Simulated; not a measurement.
# Sb4Se4Ru4, r2SCAN with spin-orbit coupling: a self-consistent calculation at fixed positions

Program: an electronic-structure code (development build), plane waves with its own PAW datasets. The cell is a known structure type with other elements put in, at an estimated volume. It was generated, and needn't be a real material.

## Input

Lengths are in Å, energies in eV and positions fractional. Keys for the starting density, mixing and convergence are left out.

```yaml
crystal:
  lattice:
    - [6.255323, 0.0, 0.0]
    - [0.0, 6.255323, 0.0]
    - [0.0, 0.0, 6.255323]
  atoms:
    - { symbol: Sb, position: [0.385, 0.385, 0.385] }
    - { symbol: Sb, position: [0.115, 0.615, 0.885] }
    - { symbol: Sb, position: [0.885, 0.115, 0.615] }
    - { symbol: Sb, position: [0.615, 0.885, 0.115] }
    - { symbol: Se, position: [0.615, 0.615, 0.615] }
    - { symbol: Se, position: [0.885, 0.385, 0.115] }
    - { symbol: Se, position: [0.115, 0.885, 0.385] }
    - { symbol: Se, position: [0.385, 0.115, 0.885] }
    - { symbol: Ru, position: [0.0, 0.0, 0.0] }
    - { symbol: Ru, position: [0.5, 0.0, 0.5] }
    - { symbol: Ru, position: [0.5, 0.5, 0.0] }
    - { symbol: Ru, position: [0.0, 0.5, 0.5] }
kpoints:
  mp_grid: { grid: [3, 3, 3], shift: [0.0, 0.0, 0.0] }
magnetization:
  noncollinear: true
  spin_orbit: true
scf:
  occupations: { method: fermi_dirac }
hamiltonian:
  pseudopotentials: { kind: paw_fr }
  xc: r2scan
basis:
  ecutwfc: 500
```

## Result

- Free energy: -71391.5892 eV per cell, -5949.2991 eV per atom (its zero depends on the PAW datasets)
- Energy extrapolated to zero smearing: -71391.3614 eV per cell
- Valence electrons: 188
- k-points at the start of the run: 4
- Spin: spinor wavefunctions, with every site's spin moment under 0.01 μB

Electrons near each atom are the smooth valence density's integral over a sphere (radii in Å: Sb 1.40, Se 1.40, Ru 1.40). The spheres may overlap, only waves up to 11 Å⁻¹ are summed, and the values aren't ionic charges.

| Atom | Electrons |
|---|---|
| Sb 1 | 13.29 |
| Sb 2 | 13.29 |
| Sb 3 | 13.29 |
| Sb 4 | 13.29 |
| Se 5 | 15.17 |
| Se 6 | 15.17 |
| Se 7 | 15.17 |
| Se 8 | 15.17 |
| Ru 9 | 15.24 |
| Ru 10 | 15.24 |
| Ru 11 | 15.24 |
| Ru 12 | 15.24 |

Long-wave Fourier components of the smooth valence density, as the integral over the cell of the density times exp(-iG·r), in electrons:

| h k l | d, Å | Re | Im |
|---|---|---|---|
| 0 1 1 | 4.423 | 0.00 | -3.35 |
| 0 1 -1 | 4.423 | 0.00 | -3.35 |
| 1 0 1 | 4.423 | 0.00 | -3.35 |
| 1 0 -1 | 4.423 | 0.00 | 3.35 |
| 1 1 0 | 4.423 | 0.00 | -3.35 |
| 1 -1 0 | 4.423 | 0.00 | -3.35 |
| 1 1 1 | 3.611 | 7.43 | -2.25 |
| 1 1 -1 | 3.611 | 7.43 | 2.25 |
| 1 -1 1 | 3.611 | 7.43 | 2.25 |
| 1 -1 -1 | 3.611 | 7.43 | -2.25 |
| 0 0 2 | 3.128 | 50.4 | 0.00 |
| 0 2 0 | 3.128 | 50.4 | 0.00 |
| 2 0 0 | 3.128 | 50.4 | 0.00 |
| 0 1 2 | 2.797 | 0.00 | 6.25 |

A later search on this cell and these settings reached a state 2.6 meV per atom lower, so the state above isn't the ground state.
